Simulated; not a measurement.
# Sr2Ni2O4, PBE +U: a self-consistent calculation at fixed positions

Program: an electronic-structure code (development build), plane waves with its own PAW datasets. The cell matches entry 2002309 of the Crystallography Open Database, at 0.986 times its volume per atom.

## Input

Lengths are in Å, energies in eV and positions fractional. Keys for the starting density, mixing and convergence are left out.

```yaml
crystal:
  lattice:
    - [1.78229124, 8.14349322, 0.0]
    - [1.78229124, -8.14349322, 0.0]
    - [0.0, 0.0, -3.89705121]
  atoms:
    - { symbol: Sr, position: [0.331, 0.669, 0.75] }
    - { symbol: Sr, position: [0.669, 0.331, 0.25] }
    - { symbol: Ni, position: [0.061, 0.939, 0.75], spin: 2.0 }
    - { symbol: Ni, position: [0.939, 0.061, 0.25], spin: 2.0 }
    - { symbol: O, position: [0.945, 0.055, 0.75] }
    - { symbol: O, position: [0.055, 0.945, 0.25] }
    - { symbol: O, position: [0.181, 0.819, 0.75] }
    - { symbol: O, position: [0.819, 0.181, 0.25] }
kpoints:
  mp_grid: { grid: [5, 5, 5], shift: [0.5, 0.5, 0.5] }
magnetization:
  spin_polarized: true
scf:
  occupations: { method: fermi_dirac, width: 0.1284 }
hamiltonian:
  pseudopotentials: { kind: paw }
  xc: pbe
  hubbard:
    projectors: all-electron-ortho-atomic
    sites: [{ species: Ni, l: d, u_eff: 4.38 }]
basis:
  ecutwfc: 420
```

## Result

- Free energy: -21038.9815 eV per cell, -2629.8727 eV per atom (its zero depends on the PAW datasets)
- Energy extrapolated to zero smearing: -21038.9803 eV per cell
- Valence electrons: 80
- k-points at the start of the run: 63 (the crystal's symmetry wasn't imposed)
- Spin: collinear, with every site's spin moment under 0.01 μB

Electrons near each atom are the smooth valence density's integral over a sphere (radii in Å: Sr 1.40, Ni 1.38, O 0.95). The spheres may overlap, only waves up to 11 Å⁻¹ are summed, and the values aren't ionic charges.

| Atom | Electrons |
|---|---|
| Sr 1 | 8.14 |
| Sr 2 | 8.14 |
| Ni 3 | 18.07 |
| Ni 4 | 18.07 |
| O 5 | 5.70 |
| O 6 | 5.70 |
| O 7 | 5.64 |
| O 8 | 5.64 |

Long-wave Fourier components of the smooth valence density, as its integral over the cell times exp(-iG·r), in electrons:

| h k l | d, Å | Re | Im |
|---|---|---|---|
| 1 -1 0 | 8.143 | 16.9 | 0.00 |
| 2 -2 0 | 4.072 | -4.27 | 0.00 |
| 1 -1 1 | 3.515 | 11.9 | 0.00 |
| 1 -1 -1 | 3.515 | -11.9 | 0.00 |
| 0 1 0 | 3.482 | 34.5 | 0.00 |
| 1 0 0 | 3.482 | 34.5 | 0.00 |
| 1 -2 0 | 2.980 | 16.0 | 0.00 |
| 2 -1 0 | 2.980 | 16.0 | 0.00 |
| 2 -2 1 | 2.815 | 16.8 | 0.00 |
| 2 -2 -1 | 2.815 | -16.8 | 0.00 |
| 3 -3 0 | 2.715 | -5.73 | 0.00 |
| 0 1 1 | 2.597 | -20.8 | 0.00 |
| 0 1 -1 | 2.597 | 20.8 | 0.00 |
| 1 0 1 | 2.597 | 20.8 | 0.00 |

This state isn't known to be the ground state.
